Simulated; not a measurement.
# Rh5Si4, a composed functional: a self-consistent calculation at fixed positions

Program: an electronic-structure code (development build), plane waves with its own PAW datasets. The system is an isolated atom, molecule or cluster in a periodic box.

## Input

Lengths are in Å, energies in eV and positions fractional. Keys for the starting density, mixing and convergence are left out.

```yaml
crystal:
  lattice:
    - [11.173248, 0.0, 0.0]
    - [0.0, 11.173248, 0.0]
    - [0.0, 0.0, 11.173248]
  atoms:
    - { symbol: Rh, position: [0.324278581, 0.324278581, 0.5], spin: 1 }
    - { symbol: Si, position: [0.5, 0.324278581, 0.391517582] }
    - { symbol: Rh, position: [0.675721419, 0.324278581, 0.5], spin: 1 }
    - { symbol: Rh, position: [0.324278581, 0.675721419, 0.5], spin: 1 }
    - { symbol: Rh, position: [0.5, 0.5, 0.5], spin: 1 }
    - { symbol: Si, position: [0.324278581, 0.5, 0.608482418] }
    - { symbol: Si, position: [0.5, 0.675721419, 0.391517582] }
    - { symbol: Rh, position: [0.675721419, 0.675721419, 0.5], spin: 1 }
    - { symbol: Si, position: [0.675721419, 0.5, 0.608482418] }
kpoints:
  mp_grid: { grid: [1, 1, 1], shift: [0.0, 0.0, 0.0] }
magnetization:
  spin_polarized: true
scf:
  occupations: { method: fermi_dirac }
hamiltonian:
  pseudopotentials: { kind: paw }
  xc: { exchange: r2scan, correlation: pbe }
basis:
  ecutwfc: 500
```

## Result

- Free energy: -34616.7921 eV per cell, -3846.3102 eV per atom (its zero depends on the PAW datasets)
- Energy extrapolated to zero smearing: -34616.6622 eV per cell
- Valence electrons: 101
- k-points at the start of the run: 1
- Spin: collinear
- Total spin moment of the cell: about 0.9 μB

Electrons near each atom are the smooth valence density's integral over a sphere (radii in Å: Rh 1.40, Si 1.40). The spheres may overlap, only waves up to 11 Å⁻¹ are summed, and the values aren't ionic charges. The spin moments are the program's own, from other spheres that don't overlap.

| Atom | Electrons | Spin moment, μB |
|---|---|---|
| Rh 1 | 16.21 | 0.12 |
| Si 2 | 3.50 | 0.01 |
| Rh 3 | 16.21 | 0.12 |
| Rh 4 | 16.21 | 0.12 |
| Rh 5 | 16.66 | -0.04 |
| Si 6 | 3.50 | 0.01 |
| Si 7 | 3.50 | 0.01 |
| Rh 8 | 16.21 | 0.12 |
| Si 9 | 3.50 | 0.01 |

Long-wave Fourier components of the smooth valence density, as its integral over the cell times exp(-iG·r), in electrons:

| h k l | d, Å | Re | Im |
|---|---|---|---|
| 0 0 1 | 11.173 | -93.1 | 0.00 |
| 0 1 0 | 11.173 | -56.7 | 0.00 |
| 1 0 0 | 11.173 | -56.7 | 0.00 |
| 0 1 1 | 7.901 | 52.0 | -2.28 |
| 0 1 -1 | 7.901 | 52.0 | 2.28 |
| 1 0 1 | 7.901 | 52.0 | 2.28 |
| 1 0 -1 | 7.901 | 52.0 | -2.28 |
| 1 1 0 | 7.901 | 34.6 | 0.00 |
| 1 -1 0 | 7.901 | 34.6 | 0.00 |
| 1 1 1 | 6.451 | -32.0 | 0.00 |
| 1 1 -1 | 6.451 | -32.0 | 0.00 |
| 1 -1 1 | 6.451 | -32.0 | 0.00 |
| 1 -1 -1 | 6.451 | -32.0 | 0.00 |
| 0 0 2 | 5.587 | 75.6 | 0.00 |

This state isn't known to be the ground state.
